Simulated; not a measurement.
# NpN2, PBE: a self-consistent calculation at fixed positions

Program: an electronic-structure code (development build), plane waves with its own PAW datasets. The cell matches entry 4117452 of the Crystallography Open Database, at 1.020 times its volume per atom.

## Input

Lengths are in Å, energies in eV and positions fractional. Keys for the starting density, mixing and convergence are left out.

```yaml
crystal:
  lattice:
    - [0.0, 2.67966, 2.67966]
    - [2.67966, 0.0, 2.67966]
    - [2.67966, 2.67966, 0.0]
  atoms:
    - { symbol: Np, position: [0.0, 0.0, 0.0] }
    - { symbol: "N", position: [0.25, 0.25, 0.25] }
    - { symbol: "N", position: [0.75, 0.75, 0.75] }
kpoints:
  mp_grid: { grid: [6, 6, 6], shift: [0.0, 0.0, 0.0] }
magnetization:
  spin_polarized: false
scf:
  occupations: { method: fermi_dirac }
  lower_state_search: "off"
hamiltonian:
  pseudopotentials: { kind: paw }
  xc: pbe
basis:
  ecutwfc: 420
```

## Result

- Free energy: -15335.3244 eV per cell, -5111.7748 eV per atom (its zero depends on the PAW datasets)
- Energy extrapolated to zero smearing: -15335.2298 eV per cell
- Valence electrons: 25
- k-points at the start of the run: 16
- Spin: not polarised

Electrons near each atom are the smooth valence density's integral over a sphere (radii in Å: Np 1.40, N 1.02). The spheres may overlap, only waves up to 11 Å⁻¹ are summed, and the values aren't ionic charges.

| Atom | Electrons |
|---|---|
| Np 1 | 12.30 |
| N 2 | 4.85 |
| N 3 | 4.85 |

Long-wave Fourier components of the smooth valence density, as the integral over the cell of the density times exp(-iG·r), in electrons:

| h k l | d, Å | Re | Im |
|---|---|---|---|
| 0 0 1 | 3.094 | 6.73 | 0.00 |
| 0 1 0 | 3.094 | 6.73 | 0.00 |
| 1 0 0 | 3.094 | 6.73 | 0.00 |
| 1 1 1 | 3.094 | 6.73 | 0.00 |
| 0 1 1 | 2.680 | -0.84 | 0.00 |
| 1 0 1 | 2.680 | -0.84 | 0.00 |
| 1 1 0 | 2.680 | -0.84 | 0.00 |
| 0 1 -1 | 1.895 | 6.01 | 0.00 |
| 1 0 -1 | 1.895 | 6.01 | 0.00 |
| 1 1 2 | 1.895 | 6.01 | 0.00 |
| 1 2 1 | 1.895 | 6.01 | 0.00 |
| 1 -1 0 | 1.895 | 6.01 | 0.00 |
| 2 1 1 | 1.895 | 6.01 | 0.00 |
| 0 1 2 | 1.616 | 1.16 | 0.00 |

This state isn't known to be the ground state.
